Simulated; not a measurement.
# Ag2Ga2La, r2SCAN: a self-consistent calculation at fixed positions

Program: an electronic-structure code (development build), plane waves with its own PAW datasets. The cell is a known structure type with other elements put in, then strained and with its atoms displaced. It was generated, and needn't be a real material.

## Input

Lengths are in Å, energies in eV and positions fractional. Keys for the starting density, mixing and convergence are left out.

```yaml
crystal:
  lattice:
    - [-0.021159, 4.255635, -0.037823]
    - [4.275866, -0.021159, 0.07019]
    - [2.040412, 2.164088, -5.349132]
  atoms:
    - { symbol: Ag, position: [0.724355, 0.28251, 0.500481] }
    - { symbol: Ag, position: [0.27136, 0.771158, 0.458464] }
    - { symbol: Ga, position: [0.403057, 0.384034, 0.229926] }
    - { symbol: Ga, position: [0.576637, 0.611898, 0.762036] }
    - { symbol: La, position: [0.011564, 0.977726, 0.995332] }
kpoints:
  mp_grid: { grid: [5, 5, 4], shift: [0.0, 0.5, 0.0] }
magnetization:
  spin_polarized: false
scf:
  occupations: { method: methfessel_paxton, width: 0.112 }
  lower_state_search: "off"
hamiltonian:
  pseudopotentials: { kind: paw }
  xc: r2scan
basis:
  ecutwfc: 500
```

## Result

- Free energy: -29054.6796 eV per cell, -5810.9359 eV per atom (its zero depends on the PAW datasets)
- Energy extrapolated to zero smearing: -29054.6792 eV per cell
- Valence electrons: 75
- k-points at the start of the run: 51
- Spin: not polarised

Electrons near each atom are the smooth valence density's integral over a sphere (radii in Å: Ag 1.40, Ga 1.40, La 1.40). The spheres may overlap, only waves up to 11 Å⁻¹ are summed, and the values aren't ionic charges.

| Atom | Electrons |
|---|---|
| Ag 1 | 18.34 |
| Ag 2 | 18.35 |
| Ga 3 | 12.42 |
| Ga 4 | 12.32 |
| La 5 | 8.20 |

Long-wave Fourier components of the smooth valence density, as its integral over the cell times exp(-iG·r), in electrons:

| h k l | d, Å | Re | Im |
|---|---|---|---|
| 0 0 1 | 5.363 | -22.5 | -3.94 |
| 0 1 0 | 4.016 | -10.9 | 0.82 |
| 1 0 1 | 3.979 | -6.17 | -1.32 |
| 1 0 0 | 3.932 | -16.3 | -1.62 |
| 0 1 1 | 3.927 | -4.43 | 0.22 |
| 1 -1 0 | 3.030 | -2.75 | -4.45 |
| 1 1 1 | 3.001 | -3.68 | 2.86 |
| 0 1 -1 | 2.787 | 11.3 | 0.94 |
| 1 0 2 | 2.761 | 18.7 | 2.14 |
| 1 0 -1 | 2.714 | 17.0 | -0.80 |
| 0 1 2 | 2.699 | 6.68 | 0.69 |
| 0 0 2 | 2.681 | 7.97 | 5.02 |
| 1 -1 1 | 2.679 | 23.8 | 6.40 |
| 1 1 0 | 2.631 | 30.4 | -2.90 |

This state isn't known to be the ground state.
